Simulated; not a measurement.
# CsHgCl3, a composed functional: a self-consistent calculation at fixed positions

Program: an electronic-structure code (development build), plane waves with its own PAW datasets. The cell is a known structure type with other elements put in, at an estimated volume, with no exact symmetry. It was generated, and needn't be a real material.

## Input

Lengths are in Å, energies in eV and positions fractional. Keys for the starting density, mixing and convergence are left out.

```yaml
crystal:
  lattice:
    - [5.36842008, 0.0676649, 0.01303006]
    - [0.0676649, 5.40841831, 0.00580755]
    - [0.01303006, 0.00580755, 5.30323386]
  atoms:
    - { symbol: Cs, position: [0.01554, 0.96656, 0.945271] }
    - { symbol: Hg, position: [0.508615, 0.518319, 0.521823] }
    - { symbol: Cl, position: [0.009624, 0.492238, 0.5051] }
    - { symbol: Cl, position: [0.508521, 0.983678, 0.476183] }
    - { symbol: Cl, position: [0.511873, 0.527832, 0.983931] }
kpoints:
  mp_grid: { grid: [4, 4, 4], shift: [0.0, 0.0, 0.0] }
magnetization:
  spin_polarized: false
scf:
  occupations: { method: fermi_dirac }
  lower_state_search: "off"
hamiltonian:
  pseudopotentials: { kind: paw }
  xc: { exchange: r2scan, correlation: pbe }
basis:
  ecutwfc: 500
```

## Result

- Free energy: -22769.4697 eV per cell, -4553.8939 eV per atom (its zero depends on the PAW datasets)
- Energy extrapolated to zero smearing: -22769.4676 eV per cell
- Valence electrons: 50
- k-points at the start of the run: 36
- Spin: not polarised

Electrons near each atom are the smooth valence density's integral over a sphere (radii in Å: Cs 1.40, Hg 1.40, Cl 1.28). The spheres may overlap, only waves up to 11 Å⁻¹ are summed, and the values aren't ionic charges.

| Atom | Electrons |
|---|---|
| Cs 1 | 6.69 |
| Hg 2 | 18.40 |
| Cl 3 | 6.23 |
| Cl 4 | 6.24 |
| Cl 5 | 6.26 |

Long-wave Fourier components of the smooth valence density, as its integral over the cell times exp(-iG·r), in electrons:

| h k l | d, Å | Re | Im |
|---|---|---|---|
| 0 1 0 | 5.407 | -16.4 | 4.54 |
| 1 0 0 | 5.367 | -16.4 | 0.70 |
| 0 0 1 | 5.303 | -16.6 | 4.25 |
| 1 1 0 | 3.858 | 14.0 | -3.31 |
| 0 1 1 | 3.790 | 13.3 | -2.10 |
| 0 1 -1 | 3.782 | 14.4 | 1.60 |
| 1 0 1 | 3.781 | 13.8 | -0.97 |
| 1 0 -1 | 3.763 | 13.7 | -0.62 |
| 1 -1 0 | 3.762 | 14.0 | 1.26 |
| 1 1 1 | 3.127 | 1.73 | 5.36 |
| 1 1 -1 | 3.112 | 1.19 | -1.90 |
| 1 -1 1 | 3.071 | 1.28 | 1.27 |
| 1 -1 -1 | 3.066 | 0.77 | -5.79 |
| 0 2 0 | 2.704 | 21.9 | -1.77 |

This state isn't known to be the ground state.
